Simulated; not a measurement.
# CaCN2, PBE: a self-consistent calculation at fixed positions

Program: an electronic-structure code (development build), plane waves with its own PAW datasets. The cell is strained, with displaced atoms. It was generated, and needn't be a real material.

## Input

Lengths are in Å, energies in eV and positions fractional. Keys for the starting density, mixing and convergence are left out.

```yaml
crystal:
  lattice:
    - [1.408857, -3.52794, -0.016907]
    - [0.012273, 2.039049, -3.205156]
    - [3.681401, 3.541374, 0.005984]
  atoms:
    - { symbol: Ca, position: [0.004269, 0.007087, 0.980229] }
    - { symbol: C, position: [0.489568, 0.476501, 0.512564] }
    - { symbol: "N", position: [0.370478, 0.62053, 0.098733] }
    - { symbol: "N", position: [0.634615, 0.351171, 0.891206] }
kpoints:
  mp_grid: { grid: [6, 6, 4], shift: [0.0, 0.0, 0.0] }
magnetization:
  spin_polarized: false
scf:
  occupations: { method: fermi_dirac }
  lower_state_search: "off"
hamiltonian:
  pseudopotentials: { kind: paw }
  xc: pbe
basis:
  ecutwfc: 420
```

## Result

- Free energy: -2828.8322 eV per cell, -707.2080 eV per atom (its zero depends on the PAW datasets)
- Energy extrapolated to zero smearing: -2828.8190 eV per cell
- Valence electrons: 24
- k-points at the start of the run: 76
- Spin: not polarised

Electrons near each atom are the smooth valence density's integral over a sphere (radii in Å: Ca 1.40, C 1.06, N 1.02). The spheres may overlap, only waves up to 11 Å⁻¹ are summed, and the values aren't ionic charges.

| Atom | Electrons |
|---|---|
| Ca 1 | 8.98 |
| C 2 | 3.20 |
| N 3 | 4.53 |
| N 4 | 4.61 |

Long-wave Fourier components of the smooth valence density, as the integral over the cell of the density times exp(-iG·r), in electrons:

| h k l | d, Å | Re | Im |
|---|---|---|---|
| 0 0 1 | 4.602 | 11.2 | 1.35 |
| 0 1 0 | 3.213 | -0.97 | -1.03 |
| 1 0 0 | 3.209 | -1.09 | -0.24 |
| 1 -1 -1 | 3.198 | -1.16 | 0.02 |
| 1 0 -1 | 2.987 | 7.12 | -0.52 |
| 0 1 1 | 2.980 | 7.28 | 0.55 |
| 1 -1 0 | 2.958 | 7.03 | 0.00 |
| 0 1 -1 | 2.387 | 0.85 | -0.72 |
| 1 -1 -2 | 2.386 | 0.87 | -0.05 |
| 1 0 1 | 2.380 | 0.91 | 0.35 |
| 0 0 2 | 2.301 | 7.08 | 0.94 |
| 1 0 -2 | 2.125 | 5.07 | -1.59 |
| 0 1 2 | 2.119 | 5.12 | 1.21 |
| 1 -1 1 | 2.107 | 5.04 | 0.59 |

This state isn't known to be the ground state.
